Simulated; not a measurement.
# Rb, r2SCAN: a self-consistent calculation at fixed positions

Program: an electronic-structure code (development build), plane waves with its own PAW datasets. The cell is a known structure type with other elements put in, then strained and with its atoms displaced. It was generated, and needn't be a real material.

## Input

Lengths are in Å, energies in eV and positions fractional. Keys for the starting density, mixing and convergence are left out.

```yaml
crystal:
  lattice:
    - [-2.334717, 2.360579, 1.933912]
    - [2.415971, -2.353349, 2.02364]
    - [2.384126, 2.402758, -1.925148]
  atoms:
    - { symbol: Rb, position: [0.857466, 0.032792, 0.894599] }
kpoints:
  mp_grid: { grid: [6, 6, 5], shift: [0.5, 0.0, 0.5] }
magnetization:
  spin_polarized: false
scf:
  occupations: { method: fermi_dirac }
  lower_state_search: "off"
hamiltonian:
  pseudopotentials: { kind: paw }
  xc: r2scan
basis:
  ecutwfc: 500
```

## Result

- Free energy: -3277.3736 eV per cell, -3277.3736 eV per atom (its zero depends on the PAW datasets)
- Energy extrapolated to zero smearing: -3277.3543 eV per cell
- Valence electrons: 9
- k-points at the start of the run: 90
- Spin: not polarised

Electrons near each atom are the smooth valence density's integral over a sphere (radii in Å: Rb 1.40). The spheres may overlap, only waves up to 11 Å⁻¹ are summed, and the values aren't ionic charges.

| Atom | Electrons |
|---|---|
| Rb 1 | 7.49 |

Long-wave Fourier components of the smooth valence density, as its integral over the cell times exp(-iG·r), in electrons:

| h k l | d, Å | Re | Im |
|---|---|---|---|
| 0 0 1 | 3.415 | 3.73 | 2.91 |
| 1 -1 0 | 3.345 | 2.09 | 4.13 |
| 0 1 0 | 3.115 | 4.24 | -0.89 |
| 1 0 0 | 3.047 | 2.65 | 3.30 |
| 0 1 -1 | 3.038 | 2.72 | -3.22 |
| 1 0 -1 | 2.992 | 4.03 | 0.96 |
| 1 -1 -1 | 2.398 | 2.65 | 1.25 |
| 1 -1 1 | 2.381 | -0.55 | 2.84 |
| 1 1 -1 | 1.978 | 1.78 | 0.05 |
| 0 1 1 | 1.927 | 1.48 | 0.72 |
| 1 0 1 | 1.906 | 0.02 | 1.58 |
| 1 -2 0 | 1.899 | 0.41 | 1.51 |
| 1 -2 1 | 1.877 | -0.58 | 1.38 |
| 0 1 -2 | 1.873 | 0.06 | -1.48 |

This state isn't known to be the ground state.
